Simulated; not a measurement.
# S2CuSc, r2SCAN50: a self-consistent calculation at fixed positions

Program: an electronic-structure code (development build), plane waves with its own PAW datasets. The cell is strained, with displaced atoms. It was generated, and needn't be a real material.

## Input

Lengths are in Å, energies in eV and positions fractional. Keys for the starting density, mixing and convergence are left out.

```yaml
crystal:
  lattice:
    - [1.847871, 3.173599, 0.000869]
    - [-1.849951, 3.1748, -0.001586]
    - [0.004009, -0.000676, 6.037927]
  atoms:
    - { symbol: S, position: [0.282569, 0.361615, 0.776416], spin: 0.0 }
    - { symbol: S, position: [0.742822, 0.63349, 0.246878], spin: 0.0 }
    - { symbol: Cu, position: [0.329477, 0.330728, 0.383316], spin: 1.0 }
    - { symbol: Sc, position: [0.02152, 0.031146, 0.973602], spin: 0.0 }
kpoints:
  mp_grid: { grid: [3, 3, 2], shift: [0, 0, 0] }
magnetization:
  spin_polarized: true
scf:
  occupations: { method: fermi_dirac }
hamiltonian:
  pseudopotentials: { kind: paw }
  xc: r2scan50
basis:
  ecutwfc: 500
```

## Result

The hybrid ran on the mesh above. Its free energy and density were then corrected to a 6×6×3 mesh, by adding the change that an r2SCAN run showed between the two meshes.

- Free energy: -10583.0549 eV per cell, -2645.7637 eV per atom (its zero depends on the PAW datasets)
- Valence electrons: 42
- k-points at the start of the run: 10
- Spin: collinear, with every site's spin moment under 0.01 μB

Electrons near each atom are the smooth valence density's integral over a sphere (radii in Å: S 1.32, Cu 1.40, Sc 1.40). The spheres may overlap, only waves up to 11 Å⁻¹ are summed, and the values aren't ionic charges.

| Atom | Electrons |
|---|---|
| S 1 | 5.65 |
| S 2 | 5.73 |
| Cu 3 | 18.94 |
| Sc 4 | 9.65 |

Long-wave Fourier components of the smooth valence density, as the integral over the cell of the density times exp(-iG·r), in electrons:

| h k l | d, Å | Re | Im |
|---|---|---|---|
| 0 0 1 | 6.038 | -3.16 | -10.3 |
| 0 1 0 | 3.196 | -4.89 | -14.5 |
| 1 0 0 | 3.194 | -1.45 | -14.1 |
| 1 1 0 | 3.174 | -5.90 | 10.8 |
| 0 0 2 | 3.019 | 2.19 | 17.5 |
| 0 1 -1 | 2.826 | 15.1 | 2.13 |
| 1 0 1 | 2.825 | 7.21 | 13.3 |
| 0 1 1 | 2.823 | 5.90 | 13.5 |
| 1 0 -1 | 2.822 | 14.3 | 3.02 |
| 1 1 -1 | 2.810 | 5.86 | -16.7 |
| 1 1 1 | 2.809 | 15.7 | -4.27 |
| 0 1 -2 | 2.196 | -6.35 | 2.80 |
| 1 0 2 | 2.195 | 15.6 | -6.20 |
| 0 1 2 | 2.193 | 16.6 | -6.67 |

This state isn't known to be the ground state.
